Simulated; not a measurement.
# Ni2F4, a composed functional: a self-consistent calculation at fixed positions

Program: an electronic-structure code (development build), plane waves with its own PAW datasets. The cell is strained, with displaced atoms. It was generated, and needn't be a real material.

## Input

Lengths are in Å, energies in eV and positions fractional. Keys for the starting density, mixing and convergence are left out.

```yaml
crystal:
  lattice:
    - [4.692067, 0.01542, -0.000926]
    - [0.01542, 4.678919, 0.037605]
    - [-0.000614, 0.024939, 3.105513]
  atoms:
    - { symbol: Ni, position: [0.988551, 0.978454, 0.962739], spin: 2.0 }
    - { symbol: Ni, position: [0.466787, 0.467606, 0.435947], spin: -2.0 }
    - { symbol: F, position: [0.321222, 0.269729, 0.017835] }
    - { symbol: F, position: [0.253393, 0.787588, 0.533739] }
    - { symbol: F, position: [0.657419, 0.68079, 0.029454] }
    - { symbol: F, position: [0.773407, 0.22733, 0.486311] }
kpoints:
  mp_grid: { grid: [4, 4, 6], shift: [0, 0, 0] }
magnetization:
  spin_polarized: true
scf:
  occupations: { method: fermi_dirac }
hamiltonian:
  pseudopotentials: { kind: paw }
  xc: { exchange: pbesol, correlation: pbesol, exx: { coeff: 0.362 } }
basis:
  ecutwfc: 420
```

## Result

- Free energy: -14851.3590 eV per cell, -2475.2265 eV per atom (its zero depends on the PAW datasets)
- Energy extrapolated to zero smearing: -14851.3590 eV per cell
- Valence electrons: 64
- k-points at the start of the run: 52
- Spin: collinear
- Total spin moment of the cell: about 0.0 μB

Electrons near each atom are the smooth valence density's integral over a sphere (radii in Å: Ni 1.38, F 0.96). The spheres may overlap, only waves up to 11 Å⁻¹ are summed, and the values aren't ionic charges. The spin moments are the program's own, from other spheres that don't overlap.

| Atom | Electrons | Spin moment, μB |
|---|---|---|
| Ni 1 | 16.92 | 1.80 |
| Ni 2 | 18.69 | -1.68 |
| F 3 | 6.85 | -0.03 |
| F 4 | 6.80 | 0.02 |
| F 5 | 6.80 | -0.03 |
| F 6 | 6.79 | 0.02 |

Long-wave Fourier components of the smooth valence density, as its integral over the cell times exp(-iG·r), in electrons:

| h k l | d, Å | Re | Im |
|---|---|---|---|
| 1 0 0 | 4.692 | -5.32 | -2.57 |
| 0 1 0 | 4.678 | -0.99 | -1.70 |
| 1 1 0 | 3.324 | 29.8 | 5.15 |
| 1 -1 0 | 3.302 | 27.8 | -1.37 |
| 0 0 1 | 3.105 | 0.68 | -3.17 |
| 0 1 1 | 2.607 | 16.1 | 12.0 |
| 1 0 -1 | 2.590 | 17.2 | -5.52 |
| 1 0 1 | 2.589 | 18.3 | 11.2 |
| 0 1 -1 | 2.568 | 21.1 | -4.63 |
| 2 0 0 | 2.346 | 8.50 | 7.38 |
| 0 2 0 | 2.339 | 6.01 | 6.22 |
| 1 1 1 | 2.282 | -12.8 | -2.29 |
| 1 -1 -1 | 2.275 | 17.5 | 1.88 |
| 1 1 -1 | 2.257 | -14.7 | -2.08 |

This state isn't known to be the ground state.
